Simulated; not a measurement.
# Hg2Cr4O8, LDA: a self-consistent calculation at fixed positions

Program: an electronic-structure code (development build), plane waves with its own PAW datasets. The cell is strained, with displaced atoms. It was generated, and needn't be a real material.

## Input

Lengths are in Å, energies in eV and positions fractional. Keys for the starting density, mixing and convergence are left out.

```yaml
crystal:
  lattice:
    - [0.022925, 4.348345, 4.181251]
    - [4.459867, -0.087584, 4.29176]
    - [4.345103, 4.344089, 0.02718]
  atoms:
    - { symbol: Hg, position: [0.382331, 0.373832, 0.365246] }
    - { symbol: Hg, position: [0.610538, 0.633838, 0.619608] }
    - { symbol: Cr, position: [0.986504, 0.007578, 0.999807] }
    - { symbol: Cr, position: [0.507974, 0.979192, 0.003289] }
    - { symbol: Cr, position: [0.0011, 0.992589, 0.515466] }
    - { symbol: Cr, position: [0.007924, 0.506611, 0.002528] }
    - { symbol: O, position: [0.216979, 0.235274, 0.252775] }
    - { symbol: O, position: [0.189783, 0.785893, 0.772105] }
    - { symbol: O, position: [0.196303, 0.221811, 0.832089] }
    - { symbol: O, position: [0.749645, 0.205529, 0.747391] }
    - { symbol: O, position: [0.809056, 0.229932, 0.228696] }
    - { symbol: O, position: [0.769372, 0.77779, 0.769087] }
    - { symbol: O, position: [0.252863, 0.794674, 0.229938] }
    - { symbol: O, position: [0.777364, 0.769485, 0.186656] }
kpoints:
  mp_grid: { grid: [4, 4, 4], shift: [0.5, 0.0, 0.0] }
magnetization:
  spin_polarized: false
scf:
  occupations: { method: cold, width: 0.2413 }
  lower_state_search: "off"
hamiltonian:
  pseudopotentials: { kind: paw }
  xc: lda
basis:
  ecutwfc: 420
```

## Result

- Free energy: -44773.7433 eV per cell, -3198.1245 eV per atom (its zero depends on the PAW datasets)
- Energy extrapolated to zero smearing: -44773.6864 eV per cell
- Valence electrons: 144
- k-points at the start of the run: 32
- Spin: not polarised

Electrons near each atom are the smooth valence density's integral over a sphere (radii in Å: Hg 1.40, Cr 1.40, O 0.95). The spheres may overlap, only waves up to 11 Å⁻¹ are summed, and the values aren't ionic charges.

| Atom | Electrons |
|---|---|
| Hg 1 | 18.74 |
| Hg 2 | 18.72 |
| Cr 3 | 14.27 |
| Cr 4 | 14.12 |
| Cr 5 | 14.18 |
| Cr 6 | 13.88 |
| O 7 | 5.65 |
| O 8 | 5.71 |
| O 9 | 5.66 |
| O 10 | 5.64 |
| O 11 | 5.65 |
| O 12 | 5.68 |
| O 13 | 5.65 |
| O 14 | 5.71 |

Long-wave Fourier components of the smooth valence density, as its integral over the cell times exp(-iG·r), in electrons:

| h k l | d, Å | Re | Im |
|---|---|---|---|
| 0 1 0 | 5.123 | 8.68 | 2.41 |
| 1 1 1 | 4.989 | -8.03 | 2.80 |
| 1 0 0 | 4.949 | 6.85 | 0.69 |
| 0 0 1 | 4.947 | 7.86 | -0.65 |
| 1 0 1 | 4.389 | 1.50 | 2.16 |
| 0 1 1 | 4.389 | -1.48 | 3.96 |
| 1 1 0 | 4.221 | 1.91 | -0.68 |
| 1 -1 0 | 3.135 | 27.3 | 4.68 |
| 1 2 1 | 3.091 | -27.6 | -3.93 |
| 1 1 2 | 3.072 | -27.0 | -4.55 |
| 0 1 -1 | 3.071 | 27.4 | -2.16 |
| 2 1 1 | 3.014 | -26.3 | -0.59 |
| 1 0 -1 | 2.995 | 28.0 | -1.44 |
| 0 2 1 | 2.681 | 30.3 | 1.50 |

This state isn't known to be the ground state.
